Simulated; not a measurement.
# Li2O8P2Ni2, RPBE: a self-consistent calculation at fixed positions

Program: an electronic-structure code (development build), plane waves with its own PAW datasets. The cell matches entry 7222396 of the Crystallography Open Database, at 1.046 times its volume per atom.

## Input

Lengths are in Å, energies in eV and positions fractional. Keys for the starting density, mixing and convergence are left out.

```yaml
crystal:
  lattice:
    - [2.719614, 4.125205, 0.0]
    - [2.719614, -4.125205, 0.0]
    - [0.0, 0.0, -6.216942]
  atoms:
    - { symbol: Li, position: [0.675, 0.325, 0.75] }
    - { symbol: Li, position: [0.325, 0.675, 0.25] }
    - { symbol: O, position: [0.246, 0.754, 0.956] }
    - { symbol: O, position: [0.754, 0.246, 0.456] }
    - { symbol: O, position: [0.754, 0.246, 0.044] }
    - { symbol: O, position: [0.246, 0.754, 0.544] }
    - { symbol: P, position: [0.3504, 0.6496, 0.75] }
    - { symbol: P, position: [0.6496, 0.3504, 0.25] }
    - { symbol: O, position: [0.693, 0.761, 0.75] }
    - { symbol: O, position: [0.307, 0.239, 0.25] }
    - { symbol: O, position: [0.761, 0.693, 0.25] }
    - { symbol: O, position: [0.239, 0.307, 0.75] }
    - { symbol: Ni, position: [0.0, 0.0, 0.0] }
    - { symbol: Ni, position: [0.0, 0.0, 0.5] }
kpoints:
  mp_grid: { grid: [4, 4, 3], shift: [0.0, 0.0, 0.5] }
magnetization:
  spin_polarized: false
scf:
  occupations: { method: fermi_dirac, width: 0.0576 }
  lower_state_search: "off"
hamiltonian:
  pseudopotentials: { kind: paw }
  xc: rpbe
total_charge: 1
basis:
  ecutwfc: 420
```

## Result

- Free energy: -18183.3303 eV per cell, -1298.8093 eV per atom (its zero depends on the PAW datasets)
- Energy extrapolated to zero smearing: -18183.2823 eV per cell
- Valence electrons: 99
- k-points at the start of the run: 14
- Spin: not polarised

Electrons near each atom are the smooth valence density's integral over a sphere (radii in Å: Li 1.40, O 0.95, P 1.39, Ni 1.38). The spheres may overlap, only waves up to 11 Å⁻¹ are summed, and the values aren't ionic charges.

| Atom | Electrons |
|---|---|
| Li 1 | 3.28 |
| Li 2 | 3.28 |
| O 3 | 5.87 |
| O 4 | 5.87 |
| O 5 | 5.87 |
| O 6 | 5.87 |
| P 7 | 9.46 |
| P 8 | 9.46 |
| O 9 | 5.84 |
| O 10 | 5.84 |
| O 11 | 5.84 |
| O 12 | 5.84 |
| Ni 13 | 17.26 |
| Ni 14 | 17.26 |

Long-wave Fourier components of the smooth valence density, as its integral over the cell times exp(-iG·r), in electrons:

| h k l | d, Å | Re | Im |
|---|---|---|---|
| 0 1 0 | 4.541 | 23.1 | 0.00 |
| 1 0 0 | 4.541 | 23.1 | 0.00 |
| 1 -1 0 | 4.125 | 24.0 | 0.00 |
| 0 1 1 | 3.667 | -5.92 | 0.00 |
| 0 1 -1 | 3.667 | 5.92 | 0.00 |
| 1 0 1 | 3.667 | 5.92 | 0.00 |
| 1 0 -1 | 3.667 | -5.92 | 0.00 |
| 1 -1 1 | 3.437 | -8.18 | 0.00 |
| 1 -1 -1 | 3.437 | 8.18 | 0.00 |
| 0 0 2 | 3.108 | 17.7 | 0.00 |
| 1 1 0 | 2.720 | 32.1 | 0.00 |
| 0 1 2 | 2.565 | 30.2 | 0.00 |
| 0 1 -2 | 2.565 | 30.2 | 0.00 |
| 1 0 2 | 2.565 | 30.2 | 0.00 |

This state isn't known to be the ground state.
